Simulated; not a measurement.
# Si6Hf6S6, r2SCAN: a self-consistent calculation at fixed positions

Program: an electronic-structure code (development build), plane waves with its own PAW datasets. The cell is a slab in vacuum. It was generated, and needn't be a real material.

## Input

Lengths are in Å, energies in eV and positions fractional. Keys for the starting density, mixing and convergence are left out.

```yaml
crystal:
  lattice:
    - [3.510896, 0.0, 0.0]
    - [-0.081218, -8.464892, 0.0]
    - [0.0, 0.0, 25.67888146]
  atoms:
    - { symbol: Si, position: [0.023874, 0.042304, 0.34301044] }
    - { symbol: Si, position: [0.012459, 0.212473, 0.47452911] }
    - { symbol: Si, position: [0.038647, 0.375417, 0.59288076] }
    - { symbol: Si, position: [0.509916, 0.119665, 0.40966105] }
    - { symbol: Si, position: [0.553729, 0.301304, 0.52939788] }
    - { symbol: Si, position: [0.522635, 0.45037, 0.65155013] }
    - { symbol: Hf, position: [0.515913, 0.802382, 0.38085187] }
    - { symbol: Hf, position: [0.521429, 0.961828, 0.50629392] }
    - { symbol: Hf, position: [0.534804, 0.14012, 0.62617793] }
    - { symbol: Hf, position: [0.015705, 0.362249, 0.37230357] }
    - { symbol: Hf, position: [0.019752, 0.528327, 0.49330957] }
    - { symbol: Hf, position: [0.045509, 0.680297, 0.62264658] }
    - { symbol: S, position: [0.556237, 0.523022, 0.42489805] }
    - { symbol: S, position: [0.521945, 0.697753, 0.54559845] }
    - { symbol: S, position: [0.539623, 0.877283, 0.6689887] }
    - { symbol: S, position: [0.014788, 0.639924, 0.3310113] }
    - { symbol: S, position: [0.020971, 0.79885, 0.45342846] }
    - { symbol: S, position: [0.027264, 0.975841, 0.57962197] }
kpoints:
  mp_grid: { grid: [5, 2, 1], shift: [0.0, 0.5, 0.0] }
magnetization:
  spin_polarized: false
scf:
  occupations: { method: fermi_dirac, width: 0.0574 }
  lower_state_search: "off"
hamiltonian:
  pseudopotentials: { kind: paw }
  xc: r2scan
efield:
  axis: 3
  dipole_correction: true
basis:
  ecutwfc: 500
```

## Result

- Free energy: -103682.9060 eV per cell, -5760.1614 eV per atom (its zero depends on the PAW datasets)
- Energy extrapolated to zero smearing: -103682.8800 eV per cell
- Valence electrons: 216
- k-points at the start of the run: 5
- Spin: not polarised

Electrons near each atom are the smooth valence density's integral over a sphere (radii in Å: Si 1.40, Hf 1.40, S 1.32). The spheres may overlap, only waves up to 11 Å⁻¹ are summed, and the values aren't ionic charges.

| Atom | Electrons |
|---|---|
| Si 1 | 3.25 |
| Si 2 | 3.74 |
| Si 3 | 3.80 |
| Si 4 | 3.57 |
| Si 5 | 3.82 |
| Si 6 | 3.52 |
| Hf 7 | 24.03 |
| Hf 8 | 24.14 |
| Hf 9 | 24.07 |
| Hf 10 | 23.93 |
| Hf 11 | 24.27 |
| Hf 12 | 23.95 |
| S 13 | 5.74 |
| S 14 | 5.67 |
| S 15 | 5.42 |
| S 16 | 5.46 |
| S 17 | 5.72 |
| S 18 | 5.66 |

Long-wave Fourier components of the smooth valence density, as the integral over the cell of the density times exp(-iG·r), in electrons:

| h k l | d, Å | Re | Im |
|---|---|---|---|
| 0 0 1 | 25.679 | -171 | 0.36 |
| 0 0 2 | 12.839 | 69.1 | -0.38 |
| 0 0 3 | 8.560 | 23.3 | -0.20 |
| 0 1 0 | 8.465 | -2.88 | 24.5 |
| 0 1 1 | 8.039 | 3.17 | -6.51 |
| 0 1 -1 | 8.039 | 1.35 | -33.9 |
| 0 1 2 | 7.067 | -2.45 | -7.67 |
| 0 1 -2 | 7.067 | 1.10 | 29.6 |
| 0 0 4 | 6.420 | -54.9 | 1.24 |
| 0 1 3 | 6.019 | 1.32 | 9.51 |
| 0 1 -3 | 6.019 | -3.39 | -17.1 |
| 0 0 5 | 5.136 | 22.8 | -2.07 |
| 0 1 4 | 5.115 | -0.54 | -2.10 |
| 0 1 -4 | 5.115 | 3.92 | 5.85 |

This state isn't known to be the ground state.
